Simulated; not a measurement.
# O, a composed functional: a self-consistent calculation at fixed positions

Program: an electronic-structure code (development build), plane waves with its own PAW datasets. The system is an isolated atom, molecule or cluster in a periodic box.

## Input

Lengths are in Å, energies in eV and positions fractional. Keys for the starting density, mixing and convergence are left out.

```yaml
crystal:
  lattice:
    - [10.696319, 0.0, 0.0]
    - [0.0, 9.626676, 0.0]
    - [0.0, 0.0, 8.43374]
  atoms:
    - { symbol: O, position: [0.111466, 0.399364, 0.596184] }
kpoints:
  mp_grid: { grid: [1, 1, 1], shift: [0.0, 0.0, 0.0] }
magnetization:
  spin_polarized: false
scf:
  occupations: { method: fermi_dirac }
  lower_state_search: "off"
hamiltonian:
  pseudopotentials: { kind: paw }
  xc: { exchange: { rpw86: 0.6, slater: 0.4 }, correlation: pbesol }
basis:
  ecutwfc: 420
```

## Result

- Free energy: -556.6331 eV per cell, -556.6331 eV per atom (its zero depends on the PAW datasets)
- Energy extrapolated to zero smearing: -556.4421 eV per cell
- Valence electrons: 6
- k-points at the start of the run: 1
- Spin: not polarised

Electrons near each atom are the smooth valence density's integral over a sphere (radii in Å: O 0.95). The spheres may overlap, only waves up to 11 Å⁻¹ are summed, and the values aren't ionic charges.

| Atom | Electrons |
|---|---|
| O 1 | 5.00 |

Long-wave Fourier components of the smooth valence density, as its integral over the cell times exp(-iG·r), in electrons:

| h k l | d, Å | Re | Im |
|---|---|---|---|
| 1 0 0 | 10.696 | 4.45 | -3.75 |
| 0 1 0 | 9.627 | -4.66 | -3.41 |
| 0 0 1 | 8.434 | -4.70 | 3.24 |
| 1 1 0 | 7.155 | -5.59 | 0.38 |
| 1 -1 0 | 7.155 | -1.32 | 5.44 |
| 1 0 1 | 6.623 | -1.46 | 5.34 |
| 1 0 -1 | 6.623 | -5.51 | 0.53 |
| 0 1 1 | 6.344 | 5.50 | 0.15 |
| 0 1 -1 | 6.344 | 1.80 | 5.19 |
| 1 1 1 | 5.456 | 4.18 | -3.32 |
| 1 1 -1 | 5.456 | 4.59 | 2.73 |
| 1 -1 1 | 5.456 | -1.91 | -4.98 |
| 1 -1 -1 | 5.456 | 3.98 | -3.55 |
| 2 0 0 | 5.348 | 0.90 | -5.24 |

This state isn't known to be the ground state.
